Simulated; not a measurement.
# Co, a composed functional: a self-consistent calculation at fixed positions

Program: an electronic-structure code (development build), plane waves with its own PAW datasets. The system is an isolated atom, molecule or cluster in a periodic box.

## Input

Lengths are in Å, energies in eV and positions fractional. Keys for the starting density, mixing and convergence are left out.

```yaml
crystal:
  lattice:
    - [11.894011, 0.0, 0.0]
    - [0.0, 8.815896, 0.0]
    - [0.0, 0.0, 9.046822]
  atoms:
    - { symbol: Co, position: [0.291239, 0.652302, 0.00992] }
kpoints:
  mp_grid: { grid: [1, 1, 1], shift: [0.0, 0.0, 0.0] }
magnetization:
  spin_polarized: false
scf:
  occupations: { method: fermi_dirac }
  lower_state_search: "off"
hamiltonian:
  pseudopotentials: { kind: paw }
  xc: { exchange: { rpbe: 0.88, rpw86: 0.12 }, correlation: lda }
basis:
  ecutwfc: 420
```

## Result

- Free energy: -5158.1511 eV per cell, -5158.1511 eV per atom (its zero depends on the PAW datasets)
- Energy extrapolated to zero smearing: -5157.8256 eV per cell
- Valence electrons: 17
- k-points at the start of the run: 1
- Spin: not polarised

Electrons near each atom are the smooth valence density's integral over a sphere (radii in Å: Co 1.39). The spheres may overlap, only waves up to 11 Å⁻¹ are summed, and the values aren't ionic charges.

| Atom | Electrons |
|---|---|
| Co 1 | 15.76 |

Long-wave Fourier components of the smooth valence density, as its integral over the cell times exp(-iG·r), in electrons:

| h k l | d, Å | Re | Im |
|---|---|---|---|
| 1 0 0 | 11.894 | -4.25 | -16.0 |
| 0 0 1 | 9.047 | 16.2 | -1.01 |
| 0 1 0 | 8.816 | -9.36 | 13.3 |
| 1 0 1 | 7.201 | -5.03 | -15.1 |
| 1 0 -1 | 7.201 | -3.11 | -15.6 |
| 1 1 0 | 7.082 | 14.9 | 5.51 |
| 1 -1 0 | 7.082 | -10.2 | 12.2 |
| 0 1 1 | 6.314 | -8.18 | 13.3 |
| 0 1 -1 | 6.314 | -9.77 | 12.2 |
| 2 0 0 | 5.947 | -13.4 | 7.67 |
| 1 1 1 | 5.577 | 14.6 | 4.41 |
| 1 1 -1 | 5.577 | 14.0 | 6.19 |
| 1 -1 1 | 5.577 | -9.08 | 12.3 |
| 1 -1 -1 | 5.577 | -10.5 | 11.1 |

This state isn't known to be the ground state.
